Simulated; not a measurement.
# Zn2Tl2, PBE: a self-consistent calculation at fixed positions

Program: an electronic-structure code (development build), plane waves with its own PAW datasets. The cell is a known structure type with other elements put in, at an estimated volume. It was generated, and needn't be a real material.

## Input

Lengths are in Å, energies in eV and positions fractional. Keys for the starting density, mixing and convergence are left out.

```yaml
crystal:
  lattice:
    - [4.736518, 0.0, 0.0]
    - [0.0, 4.736518, 0.0]
    - [0.0, 0.0, 3.908387]
  atoms:
    - { symbol: Zn, position: [0.0, 0.5, 0.5] }
    - { symbol: Zn, position: [0.5, 0.0, 0.5] }
    - { symbol: Tl, position: [0.5, 0.5, 0.0] }
    - { symbol: Tl, position: [0.0, 0.0, 0.0] }
kpoints:
  mp_grid: { grid: [4, 4, 5], shift: [0.0, 0.0, 0.5] }
magnetization:
  spin_polarized: false
scf:
  occupations: { method: gaussian, width: 0.191 }
  lower_state_search: "off"
hamiltonian:
  pseudopotentials: { kind: paw }
  xc: pbe
basis:
  ecutwfc: 420
```

## Result

- Free energy: -29525.5632 eV per cell, -7381.3908 eV per atom (its zero depends on the PAW datasets)
- Energy extrapolated to zero smearing: -29525.5491 eV per cell
- Valence electrons: 50
- k-points at the start of the run: 18
- Spin: not polarised

Electrons near each atom are the smooth valence density's integral over a sphere (radii in Å: Zn 1.40, Tl 1.40). The spheres may overlap, only waves up to 11 Å⁻¹ are summed, and the values aren't ionic charges.

| Atom | Electrons |
|---|---|
| Zn 1 | 11.01 |
| Zn 2 | 11.01 |
| Tl 3 | 11.30 |
| Tl 4 | 11.30 |

Long-wave Fourier components of the smooth valence density, as its integral over the cell times exp(-iG·r), in electrons:

| h k l | d, Å | Re | Im |
|---|---|---|---|
| 0 0 1 | 3.908 | -1.64 | 0.00 |
| 1 1 0 | 3.349 | -2.41 | 0.00 |
| 1 -1 0 | 3.349 | -2.41 | 0.00 |
| 1 1 1 | 2.543 | 26.5 | 0.00 |
| 1 1 -1 | 2.543 | 26.5 | 0.00 |
| 1 -1 1 | 2.543 | 26.5 | 0.00 |
| 1 -1 -1 | 2.543 | 26.5 | 0.00 |
| 0 2 0 | 2.368 | 24.6 | 0.00 |
| 2 0 0 | 2.368 | 24.6 | 0.00 |
| 0 2 1 | 2.025 | -5.11 | 0.00 |
| 0 2 -1 | 2.025 | -5.11 | 0.00 |
| 2 0 1 | 2.025 | -5.11 | 0.00 |
| 2 0 -1 | 2.025 | -5.11 | 0.00 |
| 0 0 2 | 1.954 | 19.8 | 0.00 |

This state isn't known to be the ground state.
